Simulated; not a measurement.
# Sr2Zn4, PBE: a self-consistent calculation at fixed positions

Program: an electronic-structure code (development build), plane waves with its own PAW datasets. The cell is strained, with displaced atoms. It was generated, and needn't be a real material.

## Input

Lengths are in Å, energies in eV and positions fractional. Keys for the starting density, mixing and convergence are left out.

```yaml
crystal:
  lattice:
    - [-2.450564, 3.945509, 3.94775]
    - [4.852108, 0.004713, -0.034656]
    - [2.458252, 4.013854, -4.011179]
  atoms:
    - { symbol: Sr, position: [0.281055, 0.033972, 0.215098] }
    - { symbol: Sr, position: [0.679651, 0.961197, 0.796781] }
    - { symbol: Zn, position: [0.271158, 0.342403, 0.604604] }
    - { symbol: Zn, position: [0.859935, 0.310758, 0.227503] }
    - { symbol: Zn, position: [0.735888, 0.681811, 0.408936] }
    - { symbol: Zn, position: [0.111099, 0.640334, 0.785089] }
kpoints:
  mp_grid: { grid: [3, 5, 3], shift: [0.0, 0.0, 0.5] }
magnetization:
  spin_polarized: false
scf:
  occupations: { method: fermi_dirac }
  lower_state_search: "off"
hamiltonian:
  pseudopotentials: { kind: paw }
  xc: pbe
basis:
  ecutwfc: 420
```

## Result

- Free energy: -20365.8895 eV per cell, -3394.3149 eV per atom (its zero depends on the PAW datasets)
- Energy extrapolated to zero smearing: -20365.8164 eV per cell
- Valence electrons: 68
- k-points at the start of the run: 23
- Spin: not polarised

Electrons near each atom are the smooth valence density's integral over a sphere (radii in Å: Sr 1.40, Zn 1.40). The spheres may overlap, only waves up to 11 Å⁻¹ are summed, and the values aren't ionic charges.

| Atom | Electrons |
|---|---|
| Sr 1 | 8.03 |
| Sr 2 | 8.01 |
| Zn 3 | 11.11 |
| Zn 4 | 11.12 |
| Zn 5 | 11.13 |
| Zn 6 | 11.13 |

Long-wave Fourier components of the smooth valence density, as its integral over the cell times exp(-iG·r), in electrons:

| h k l | d, Å | Re | Im |
|---|---|---|---|
| 0 0 1 | 5.660 | -9.81 | 0.45 |
| 1 0 0 | 5.571 | 7.95 | 0.84 |
| 1 -1 -1 | 4.164 | -6.83 | 0.92 |
| 0 1 1 | 4.146 | -0.40 | -4.20 |
| 1 -1 0 | 4.139 | -2.03 | 2.04 |
| 0 1 0 | 4.112 | -7.12 | -0.62 |
| 1 0 1 | 3.979 | 16.7 | -1.06 |
| 1 0 -1 | 3.962 | -10.2 | 0.02 |
| 1 -1 -2 | 2.894 | 17.6 | 1.00 |
| 0 1 2 | 2.891 | -21.7 | 3.32 |
| 1 -1 1 | 2.869 | -23.5 | -0.90 |
| 2 -1 -1 | 2.868 | -12.1 | -1.98 |
| 2 -1 0 | 2.863 | -17.2 | -2.07 |
| 0 1 -1 | 2.857 | 14.3 | 2.66 |

This state isn't known to be the ground state.
